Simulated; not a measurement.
# Li16Cl15, PBE: a self-consistent calculation at fixed positions

Program: an electronic-structure code (development build), plane waves with its own PAW datasets. The cell is a crystal's, with a point defect. It was generated, and needn't be a real material.

## Input

Lengths are in Å, energies in eV and positions fractional. Keys for the starting density, mixing and convergence are left out.

```yaml
crystal:
  lattice:
    - [-5.18712086, 5.18712086, 5.18712086]
    - [5.18712086, -5.18712086, 5.18712086]
    - [5.18712086, 5.18712086, -5.18712086]
  atoms:
    - { symbol: Li, position: [0.997222975, 0.997222975, 0.0], spin: 0.1667 }
    - { symbol: Li, position: [0.997222975, 0.25, 0.747222975], spin: 0.1667 }
    - { symbol: Li, position: [0.0, 0.5, 0.5] }
    - { symbol: Li, position: [0.0, 0.75, 0.25] }
    - { symbol: Li, position: [0.25, 0.997222975, 0.747222975], spin: 0.1667 }
    - { symbol: Li, position: [0.25, 0.25, 0.5] }
    - { symbol: Li, position: [0.25, 0.502777025, 0.252777025], spin: 0.1667 }
    - { symbol: Li, position: [0.25, 0.75, 0.0] }
    - { symbol: Li, position: [0.5, 0.0, 0.5] }
    - { symbol: Li, position: [0.502777025, 0.25, 0.252777025], spin: 0.1667 }
    - { symbol: Li, position: [0.502777025, 0.502777025, 0.0], spin: 0.1667 }
    - { symbol: Li, position: [0.5, 0.75, 0.75] }
    - { symbol: Li, position: [0.75, 0.0, 0.25] }
    - { symbol: Li, position: [0.75, 0.25, 0.0] }
    - { symbol: Li, position: [0.75, 0.5, 0.75] }
    - { symbol: Li, position: [0.75, 0.75, 0.5] }
    - { symbol: Cl, position: [0.5, 0.5, 0.5] }
    - { symbol: Cl, position: [0.5, 0.75, 0.25] }
    - { symbol: Cl, position: [0.5, 0.0, 0.0] }
    - { symbol: Cl, position: [0.5, 0.25, 0.75] }
    - { symbol: Cl, position: [0.75, 0.5, 0.25] }
    - { symbol: Cl, position: [0.75, 0.75, 0.0] }
    - { symbol: Cl, position: [0.75, 0.0, 0.75] }
    - { symbol: Cl, position: [0.75, 0.25, 0.5] }
    - { symbol: Cl, position: [0.0, 0.5, 0.0] }
    - { symbol: Cl, position: [0.0, 0.75, 0.75] }
    - { symbol: Cl, position: [0.0, 0.0, 0.5] }
    - { symbol: Cl, position: [0.0, 0.25, 0.25] }
    - { symbol: Cl, position: [0.25, 0.5, 0.75] }
    - { symbol: Cl, position: [0.25, 0.75, 0.5] }
    - { symbol: Cl, position: [0.25, 0.0, 0.25] }
kpoints:
  mp_grid: { grid: [3, 3, 3], shift: [0.5, 0.5, 0.5] }
magnetization:
  spin_polarized: true
scf:
  occupations: { method: gaussian, width: 0.0463 }
hamiltonian:
  pseudopotentials: { kind: paw }
  xc: pbe
basis:
  ecutwfc: 420
```

## Result

- Free energy: -19521.3046 eV per cell, -629.7195 eV per atom (its zero depends on the PAW datasets)
- Energy extrapolated to zero smearing: -19521.3046 eV per cell
- Valence electrons: 153
- k-points at the start of the run: 4
- Spin: collinear
- Total spin moment of the cell: about 1.0 μB

Electrons near each atom are the smooth valence density's integral over a sphere (radii in Å: Li 1.40, Cl 1.28). The spheres may overlap, only waves up to 11 Å⁻¹ are summed, and the values aren't ionic charges. The spin moments are the program's own, from other spheres that don't overlap.

| Atom | Electrons | Spin moment, μB |
|---|---|---|
| Li 1 | 2.54 | 0.02 |
| Li 2 | 2.54 | 0.02 |
| Li 3 | 2.59 | 0.00 |
| Li 4 | 2.59 | 0.00 |
| Li 5 | 2.54 | 0.02 |
| Li 6 | 2.59 | 0.00 |
| Li 7 | 2.54 | 0.02 |
| Li 8 | 2.59 | 0.00 |
| Li 9 | 2.59 | 0.00 |
| Li 10 | 2.54 | 0.02 |
| Li 11 | 2.54 | 0.02 |
| Li 12 | 2.59 | 0.00 |
| Li 13 | 2.59 | 0.00 |
| Li 14 | 2.59 | 0.00 |
| Li 15 | 2.59 | 0.00 |
| Li 16 | 2.59 | 0.00 |
| Cl 17 | 6.26 | 0.01 |
| Cl 18 | 6.26 | 0.01 |
| Cl 19 | 6.26 | 0.01 |
| Cl 20 | 6.26 | 0.01 |
| Cl 21 | 6.26 | 0.01 |
| Cl 22 | 6.26 | 0.00 |
| Cl 23 | 6.26 | 0.01 |
| Cl 24 | 6.26 | 0.00 |
| Cl 25 | 6.26 | 0.01 |
| Cl 26 | 6.26 | 0.01 |
| Cl 27 | 6.26 | 0.01 |
| Cl 28 | 6.26 | 0.01 |
| Cl 29 | 6.26 | 0.01 |
| Cl 30 | 6.26 | 0.00 |
| Cl 31 | 6.26 | 0.01 |

Long-wave Fourier components of the smooth valence density, as its integral over the cell times exp(-iG·r), in electrons:

| h k l | d, Å | Re | Im |
|---|---|---|---|
| 0 0 1 | 7.336 | -6.39 | 0.00 |
| 0 1 0 | 7.336 | 0.00 | 6.39 |
| 0 1 -1 | 7.336 | 0.00 | 6.39 |
| 1 0 0 | 7.336 | 0.00 | 6.39 |
| 1 0 -1 | 7.336 | 0.00 | 6.39 |
| 1 -1 0 | 7.336 | -6.39 | 0.00 |
| 1 1 -1 | 5.187 | 5.53 | 0.00 |
| 1 -1 1 | 5.187 | -5.53 | 0.00 |
| 1 -1 -1 | 5.187 | -5.53 | 0.00 |
| 0 1 1 | 4.235 | 0.00 | 5.07 |
| 0 1 -2 | 4.235 | 0.00 | 5.07 |
| 0 2 -1 | 4.235 | 5.07 | 0.00 |
| 1 0 1 | 4.235 | 0.00 | 5.07 |
| 1 0 -2 | 4.235 | 0.00 | 5.07 |

This state isn't known to be the ground state.
